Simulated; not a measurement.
# S6Na5B2, r2SCAN: a self-consistent calculation at fixed positions

Program: an electronic-structure code (development build), plane waves with its own PAW datasets. The cell is a crystal's, with a point defect. It was generated, and needn't be a real material.

## Input

Lengths are in Å, energies in eV and positions fractional. Keys for the starting density, mixing and convergence are left out.

```yaml
crystal:
  lattice:
    - [5.174623, 0.020387, 0.027672]
    - [0.036322, 9.13652, 0.034432]
    - [-0.865621, 0.019968, 6.22085]
  atoms:
    - { symbol: S, position: [0.687353, 0.237512, 0.440402] }
    - { symbol: S, position: [0.328121, 0.73702, 0.571575] }
    - { symbol: Na, position: [0.73429, 0.568321, 0.33311] }
    - { symbol: Na, position: [0.268136, 0.054731, 0.673902] }
    - { symbol: Na, position: [0.277825, 0.442544, 0.691852] }
    - { symbol: Na, position: [0.71842, 0.938764, 0.318026] }
    - { symbol: B, position: [0.387585, 0.245464, 0.23992] }
    - { symbol: B, position: [0.60822, 0.747889, 0.749065] }
    - { symbol: S, position: [0.251227, 0.086502, 0.166432] }
    - { symbol: S, position: [0.745336, 0.582706, 0.838863] }
    - { symbol: S, position: [0.744948, 0.913145, 0.840262] }
    - { symbol: S, position: [0.254952, 0.424514, 0.172611] }
    - { symbol: Na, position: [0.82359, 0.23798, 0.980607] }
kpoints:
  mp_grid: { grid: [4, 2, 3], shift: [0.0, 0.5, 0.5] }
magnetization:
  spin_polarized: false
scf:
  occupations: { method: fermi_dirac }
  lower_state_search: "off"
hamiltonian:
  pseudopotentials: { kind: paw }
  xc: r2scan
total_charge: 1
basis:
  ecutwfc: 500
```

## Result

- Free energy: -13204.2077 eV per cell, -1015.7083 eV per atom (its zero depends on the PAW datasets)
- Energy extrapolated to zero smearing: -13204.1175 eV per cell
- Valence electrons: 86
- k-points at the start of the run: 12
- Spin: not polarised

Electrons near each atom are the smooth valence density's integral over a sphere (radii in Å: S 1.32, Na 1.40, B 1.15). The spheres may overlap, only waves up to 11 Å⁻¹ are summed, and the values aren't ionic charges.

| Atom | Electrons |
|---|---|
| S 1 | 5.37 |
| S 2 | 5.48 |
| Na 3 | 8.14 |
| Na 4 | 8.16 |
| Na 5 | 8.18 |
| Na 6 | 8.17 |
| B 7 | 3.55 |
| B 8 | 3.74 |
| S 9 | 5.61 |
| S 10 | 5.46 |
| S 11 | 5.46 |
| S 12 | 5.42 |
| Na 13 | 8.19 |

Long-wave Fourier components of the smooth valence density, as its integral over the cell times exp(-iG·r), in electrons:

| h k l | d, Å | Re | Im |
|---|---|---|---|
| 0 1 0 | 9.136 | 0.61 | -7.36 |
| 0 0 1 | 6.225 | -4.73 | 1.33 |
| 0 1 1 | 5.162 | -4.48 | -8.85 |
| 1 0 0 | 5.129 | -8.97 | 7.01 |
| 0 1 -1 | 5.127 | 5.31 | -7.06 |
| 0 2 0 | 4.568 | 10.8 | -3.14 |
| 1 1 0 | 4.489 | -7.46 | -2.88 |
| 1 -1 0 | 4.455 | 7.55 | 5.07 |
| 1 0 -1 | 4.244 | -3.96 | 5.77 |
| 1 1 -1 | 3.852 | -1.73 | -4.26 |
| 1 -1 -1 | 3.846 | 2.16 | 4.35 |
| 1 0 1 | 3.724 | 20.2 | 5.63 |
| 0 2 1 | 3.696 | -6.73 | 0.67 |
| 0 2 -1 | 3.670 | -5.42 | 1.02 |

This state isn't known to be the ground state.
